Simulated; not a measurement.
# GaMn3N, PBE +U with spin-orbit coupling: a self-consistent calculation at fixed positions

Program: an electronic-structure code (development build), plane waves with its own PAW datasets. The cell is strained, with displaced atoms. It was generated, and needn't be a real material.

## Input

Lengths are in Å, energies in eV and positions fractional. Keys for the starting density, mixing and convergence are left out.

```yaml
crystal:
  lattice:
    - [3.907555, -0.012055, -0.003617]
    - [-0.012055, 3.903786, -0.015125]
    - [-0.003617, -0.015125, 3.893081]
  atoms:
    - { symbol: Ga, position: [0.006939, 0.995225, 0.995532] }
    - { symbol: Mn, position: [0.003197, 0.488595, 0.501932], spin: 4.5, spin_axis: [-0.40017, 0.90758, -0.12716] }
    - { symbol: Mn, position: [0.508655, 0.006291, 0.506709], spin: 4.5, spin_axis: [-0.40017, 0.90758, -0.12716] }
    - { symbol: Mn, position: [0.513916, 0.496713, 0.000549], spin: 4.5, spin_axis: [-0.40017, 0.90758, -0.12716] }
    - { symbol: "N", position: [0.48646, 0.498039, 0.503845] }
kpoints:
  mp_grid: { grid: [5, 5, 5], shift: [0.0, 0.0, 0.5] }
magnetization:
  noncollinear: true
  spin_orbit: true
scf:
  occupations: { method: fermi_dirac, width: 0.0173 }
hamiltonian:
  pseudopotentials: { kind: paw_fr }
  xc: pbe
  hubbard:
    projectors: all-electron-ortho-atomic
    sites: [{ species: Mn, l: d, u_eff: 1.96 }]
basis:
  ecutwfc: 420
```

## Result

- Free energy: -15861.4475 eV per cell, -3172.2895 eV per atom (its zero depends on the PAW datasets)
- Energy extrapolated to zero smearing: -15861.4472 eV per cell
- Valence electrons: 63
- k-points at the start of the run: 125
- Spin: spinor wavefunctions
- Total spin moment of the cell: about (0.0, 0.0, 0.0) μB

Electrons near each atom are the smooth valence density's integral over a sphere (radii in Å: Ga 1.40, Mn 1.40, N 1.02). The spheres may overlap, only waves up to 11 Å⁻¹ are summed, and the values aren't ionic charges. The spin moments are the program's own, under a smooth weight round each atom that overlaps its neighbours', so an atom can show some of a neighbour's spin and they needn't add up to the total.

| Atom | Electrons | Spin moment (x, y, z), μB |
|---|---|---|
| Ga 1 | 12.28 | 0.00, 0.01, 0.00 |
| Mn 2 | 14.92 | 0.00, 2.30, -2.10 |
| Mn 3 | 14.90 | -1.68, 0.20, 2.63 |
| Mn 4 | 14.92 | 1.69, -2.49, -0.55 |
| N 5 | 5.25 | 0.00, 0.00, -0.01 |

Eigenvalues of the Hubbard occupation matrices (spin and orbital together):

- Mn 2 3d: 0.16 0.17 0.17 0.26 0.32 0.78 0.94 0.94 0.95 0.96
- Mn 3 3d: 0.16 0.16 0.17 0.26 0.32 0.79 0.94 0.95 0.95 0.96
- Mn 4 3d: 0.16 0.17 0.18 0.27 0.33 0.77 0.94 0.94 0.94 0.96

Long-wave Fourier components of the smooth valence density, as the integral over the cell of the density times exp(-iG·r), in electrons:

| h k l | d, Å | Re | Im |
|---|---|---|---|
| 1 0 0 | 3.908 | -5.41 | 0.66 |
| 0 1 0 | 3.904 | -5.46 | -1.32 |
| 0 0 1 | 3.893 | -5.45 | 0.99 |
| 1 -1 0 | 2.770 | 1.92 | -0.41 |
| 0 1 -1 | 2.767 | 1.92 | 0.70 |
| 1 0 -1 | 2.760 | 1.95 | 0.52 |
| 1 0 1 | 2.755 | 1.94 | 0.33 |
| 1 1 0 | 2.753 | 1.98 | -0.04 |
| 0 1 1 | 2.746 | 1.95 | 1.69 |
| 1 -1 1 | 2.262 | 30.2 | -2.77 |
| 1 1 -1 | 2.255 | 30.2 | -1.07 |
| 1 -1 -1 | 2.253 | 30.1 | -2.33 |
| 1 1 1 | 2.241 | 30.0 | -1.48 |
| 2 0 0 | 1.954 | 30.6 | -2.61 |

This state isn't known to be the ground state.
